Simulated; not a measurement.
# HgLa, PBE0 with spin-orbit coupling: a self-consistent calculation at fixed positions

Program: an electronic-structure code (development build), plane waves with its own PAW datasets. The cell matches entry 1523850 of the Crystallography Open Database, at 0.996 times its volume per atom.

## Input

Lengths are in Å, energies in eV and positions fractional. Keys for the starting density, mixing and convergence are left out.

```yaml
crystal:
  lattice:
    - [3.831932, 0.0, 0.0]
    - [0.0, 3.831932, 0.0]
    - [0.0, 0.0, 3.831932]
  atoms:
    - { symbol: Hg, position: [0.0, 0.0, 0.0] }
    - { symbol: La, position: [0.5, 0.5, 0.5] }
kpoints:
  mp_grid: { grid: [3, 3, 3], shift: [0, 0, 0] }
magnetization:
  noncollinear: true
  spin_orbit: true
scf:
  occupations: { method: fermi_dirac, width: 0.0184 }
hamiltonian:
  pseudopotentials: { kind: paw_fr }
  xc: pbe0
basis:
  ecutwfc: 420
```

## Result

The hybrid ran on the mesh above. Its free energy and density were then corrected to a 5×5×5 mesh, by adding the change that a PBE run showed between the two meshes.

- Free energy: -20082.0820 eV per cell, -10041.0410 eV per atom (its zero depends on the PAW datasets)
- Valence electrons: 31
- k-points at the start of the run: 4
- Spin: spinor wavefunctions, with every site's spin moment under 0.01 μB

Electrons near each atom are the smooth valence density's integral over a sphere (radii in Å: Hg 1.40, La 1.40). The spheres may overlap, only waves up to 11 Å⁻¹ are summed, and the values aren't ionic charges.

| Atom | Electrons |
|---|---|
| Hg 1 | 18.71 |
| La 2 | 8.18 |

Long-wave Fourier components of the smooth valence density, as its integral over the cell times exp(-iG·r), in electrons:

| h k l | d, Å | Re | Im |
|---|---|---|---|
| 0 0 1 | 3.832 | 9.26 | 0.00 |
| 0 1 0 | 3.832 | 9.26 | 0.00 |
| 1 0 0 | 3.832 | 9.26 | 0.00 |
| 0 1 1 | 2.710 | 14.6 | 0.00 |
| 0 1 -1 | 2.710 | 14.6 | 0.00 |
| 1 0 1 | 2.710 | 14.6 | 0.00 |
| 1 0 -1 | 2.710 | 14.6 | 0.00 |
| 1 1 0 | 2.710 | 14.6 | 0.00 |
| 1 -1 0 | 2.710 | 14.6 | 0.00 |
| 1 1 1 | 2.212 | 6.82 | 0.00 |
| 1 1 -1 | 2.212 | 6.82 | 0.00 |
| 1 -1 1 | 2.212 | 6.82 | 0.00 |
| 1 -1 -1 | 2.212 | 6.82 | 0.00 |
| 0 0 2 | 1.916 | 8.33 | 0.00 |

A later search on this cell and these settings reached a state 16 meV per atom lower, so the state above isn't the ground state.
